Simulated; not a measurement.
# Si3Mn3Ho3, PBE: a self-consistent calculation at fixed positions

Program: an electronic-structure code (development build), plane waves with its own PAW datasets. The cell is a known structure type with other elements put in, then strained and with its atoms displaced. It was generated, and needn't be a real material.

## Input

Lengths are in Å, energies in eV and positions fractional. Keys for the starting density, mixing and convergence are left out.

```yaml
crystal:
  lattice:
    - [3.461783, 5.975584, 0.009421]
    - [-3.417216, 5.949854, 0.067306]
    - [-0.035336, 0.027042, 4.179695]
  atoms:
    - { symbol: Si, position: [0.320236, 0.343619, 0.005909] }
    - { symbol: Si, position: [0.671319, 0.667834, 0.000206] }
    - { symbol: Si, position: [0.995348, 0.01393, 0.504173] }
    - { symbol: Mn, position: [0.204731, 0.76988, 0.004984] }
    - { symbol: Mn, position: [0.754718, 0.997918, 0.003207] }
    - { symbol: Mn, position: [0.99232, 0.24263, 0.998598] }
    - { symbol: Ho, position: [0.573643, 0.412567, 0.512382] }
    - { symbol: Ho, position: [0.429294, 0.010086, 0.476925] }
    - { symbol: Ho, position: [0.007115, 0.566334, 0.512832] }
kpoints:
  mp_grid: { grid: [3, 3, 4], shift: [0.5, 0.5, 0.0] }
magnetization:
  spin_polarized: false
scf:
  occupations: { method: fermi_dirac }
  lower_state_search: "off"
hamiltonian:
  pseudopotentials: { kind: paw }
  xc: pbe
basis:
  ecutwfc: 420
```

## Result

- Free energy: -47556.1419 eV per cell, -5284.0158 eV per atom (its zero depends on the PAW datasets)
- Energy extrapolated to zero smearing: -47555.0350 eV per cell
- Valence electrons: 120
- k-points at the start of the run: 19
- Spin: not polarised

Electrons near each atom are the smooth valence density's integral over a sphere (radii in Å: Si 1.40, Mn 1.40, Ho 1.40). The spheres may overlap, only waves up to 11 Å⁻¹ are summed, and the values aren't ionic charges.

| Atom | Electrons |
|---|---|
| Si 1 | 3.45 |
| Si 2 | 3.32 |
| Si 3 | 3.35 |
| Mn 4 | 14.30 |
| Mn 5 | 14.33 |
| Mn 6 | 14.34 |
| Ho 7 | 18.99 |
| Ho 8 | 19.00 |
| Ho 9 | 19.03 |

Long-wave Fourier components of the smooth valence density, as the integral over the cell of the density times exp(-iG·r), in electrons:

| h k l | d, Å | Re | Im |
|---|---|---|---|
| 1 0 0 | 5.978 | 3.31 | 0.69 |
| 1 1 0 | 5.962 | -0.54 | 5.03 |
| 0 1 0 | 5.938 | 1.51 | -3.40 |
| 0 0 1 | 4.179 | -9.69 | -0.33 |
| 2 1 0 | 3.453 | -16.8 | 2.72 |
| 0 1 1 | 3.452 | 21.9 | -1.50 |
| 1 1 1 | 3.443 | 20.3 | 1.35 |
| 1 -1 0 | 3.439 | -24.2 | -6.77 |
| 1 0 -1 | 3.438 | 25.0 | -0.89 |
| 1 2 0 | 3.430 | -23.4 | -4.28 |
| 1 0 1 | 3.412 | 21.9 | 3.43 |
| 1 1 -1 | 3.401 | 22.2 | -2.25 |
| 0 1 -1 | 3.384 | 21.0 | 7.26 |
| 2 0 0 | 2.989 | 21.1 | -5.52 |

This state isn't known to be the ground state. Spin polarisation was switched off, and a magnetic state may lie much lower.
